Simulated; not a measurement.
# Ni2GaNb, PBE: a self-consistent calculation at fixed positions

Program: an electronic-structure code (development build), plane waves with its own PAW datasets. The cell is a known structure type with other elements put in, at an estimated volume. It was generated, and needn't be a real material.

## Input

Lengths are in Å, energies in eV and positions fractional. Keys for the starting density, mixing and convergence are left out.

```yaml
crystal:
  lattice:
    - [0.0, 2.961909, 2.961909]
    - [2.961909, 0.0, 2.961909]
    - [2.961909, 2.961909, 0.0]
  atoms:
    - { symbol: Ni, position: [0.25, 0.25, 0.25] }
    - { symbol: Ni, position: [0.75, 0.75, 0.75] }
    - { symbol: Ga, position: [0.0, 0.0, 0.0] }
    - { symbol: Nb, position: [0.5, 0.5, 0.5] }
kpoints:
  mp_grid: { grid: [5, 5, 5], shift: [0.0, 0.0, 0.0] }
magnetization:
  spin_polarized: false
scf:
  occupations: { method: fermi_dirac, width: 0.0355 }
  lower_state_search: "off"
hamiltonian:
  pseudopotentials: { kind: paw }
  xc: pbe
basis:
  ecutwfc: 420
```

## Result

- Free energy: -20016.1493 eV per cell, -5004.0373 eV per atom (its zero depends on the PAW datasets)
- Energy extrapolated to zero smearing: -20016.1448 eV per cell
- Valence electrons: 62
- k-points at the start of the run: 10
- Spin: not polarised

Electrons near each atom are the smooth valence density's integral over a sphere (radii in Å: Ni 1.38, Ga 1.40, Nb 1.40). The spheres may overlap, only waves up to 11 Å⁻¹ are summed, and the values aren't ionic charges.

| Atom | Electrons |
|---|---|
| Ni 1 | 18.09 |
| Ni 2 | 18.09 |
| Ga 3 | 12.63 |
| Nb 4 | 11.59 |

Long-wave Fourier components of the smooth valence density, as the integral over the cell of the density times exp(-iG·r), in electrons:

| h k l | d, Å | Re | Im |
|---|---|---|---|
| 0 0 1 | 3.420 | 2.00 | 0.00 |
| 0 1 0 | 3.420 | 2.00 | 0.00 |
| 1 0 0 | 3.420 | 2.00 | 0.00 |
| 1 1 1 | 3.420 | 2.00 | 0.00 |
| 0 1 1 | 2.962 | -11.4 | 0.00 |
| 1 0 1 | 2.962 | -11.4 | 0.00 |
| 1 1 0 | 2.962 | -11.4 | 0.00 |
| 0 1 -1 | 2.094 | 32.9 | 0.00 |
| 1 0 -1 | 2.094 | 32.9 | 0.00 |
| 1 1 2 | 2.094 | 32.9 | 0.00 |
| 1 2 1 | 2.094 | 32.9 | 0.00 |
| 1 -1 0 | 2.094 | 32.9 | 0.00 |
| 2 1 1 | 2.094 | 32.9 | 0.00 |
| 0 1 2 | 1.786 | 3.40 | 0.00 |

This state isn't known to be the ground state. Spin polarisation was switched off, and a magnetic state may lie much lower.
